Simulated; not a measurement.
# K2H4Gd, a composed functional: a self-consistent calculation at fixed positions

Program: an electronic-structure code (development build), plane waves with its own PAW datasets. The cell is a known structure type with other elements put in, then strained and with its atoms displaced. It was generated, and needn't be a real material.

## Input

Lengths are in Å, energies in eV and positions fractional. Keys for the starting density, mixing and convergence are left out.

```yaml
crystal:
  lattice:
    - [-0.024342, 4.02266, -0.035456]
    - [4.426992, -0.024342, 0.108111]
    - [2.016783, 2.059681, -7.38786]
  atoms:
    - { symbol: K, position: [0.351928, 0.345991, 0.281562] }
    - { symbol: K, position: [0.650941, 0.638721, 0.716936] }
    - { symbol: H, position: [0.496981, 0.994831, 0.007256] }
    - { symbol: H, position: [0.006394, 0.489831, 0.00011] }
    - { symbol: Gd, position: [0.998683, 0.994014, 0.999443] }
    - { symbol: H, position: [0.137602, 0.131772, 0.728459] }
    - { symbol: H, position: [0.848504, 0.86237, 0.268767] }
kpoints:
  mp_grid: { grid: [5, 4, 3], shift: [0.0, 0.0, 0.0] }
magnetization:
  spin_polarized: false
scf:
  occupations: { method: fermi_dirac }
  lower_state_search: "off"
hamiltonian:
  pseudopotentials: { kind: paw }
  xc:
    exchange: { pbe: { weight: 1.0, kappa: 1.277, mu: 0.2616 } }
    correlation: pbe
basis:
  ecutwfc: 420
```

## Result

- Free energy: -12554.9193 eV per cell, -1793.5599 eV per atom (its zero depends on the PAW datasets)
- Energy extrapolated to zero smearing: -12554.6891 eV per cell
- Valence electrons: 40
- k-points at the start of the run: 31
- Spin: not polarised

Electrons near each atom are the smooth valence density's integral over a sphere (radii in Å: K 1.40, H 0.66, Gd 1.40). The spheres may overlap, only waves up to 11 Å⁻¹ are summed, and the values aren't ionic charges.

| Atom | Electrons |
|---|---|
| K 1 | 7.84 |
| K 2 | 7.84 |
| H 3 | 0.74 |
| H 4 | 0.69 |
| Gd 5 | 16.04 |
| H 6 | 0.68 |
| H 7 | 0.68 |

Long-wave Fourier components of the smooth valence density, as its integral over the cell times exp(-iG·r), in electrons:

| h k l | d, Å | Re | Im |
|---|---|---|---|
| 0 0 1 | 7.417 | 14.8 | -0.01 |
| 0 1 0 | 4.296 | 6.89 | 0.12 |
| 0 1 1 | 4.183 | 6.16 | 0.06 |
| 1 0 1 | 3.898 | 5.81 | 0.25 |
| 1 0 0 | 3.866 | 6.61 | 0.16 |
| 0 0 2 | 3.708 | 1.42 | -0.13 |
| 0 1 -1 | 3.380 | 20.0 | 0.83 |
| 0 1 2 | 3.219 | 19.0 | 0.88 |
| 1 0 2 | 3.146 | 18.6 | 0.12 |
| 1 0 -1 | 3.095 | 18.8 | -0.23 |
| 1 -1 0 | 2.992 | 20.7 | -0.74 |
| 1 1 1 | 2.960 | 20.4 | 1.05 |
| 1 -1 1 | 2.820 | 6.52 | -0.04 |
| 1 1 0 | 2.769 | 5.30 | 0.27 |

This state isn't known to be the ground state.
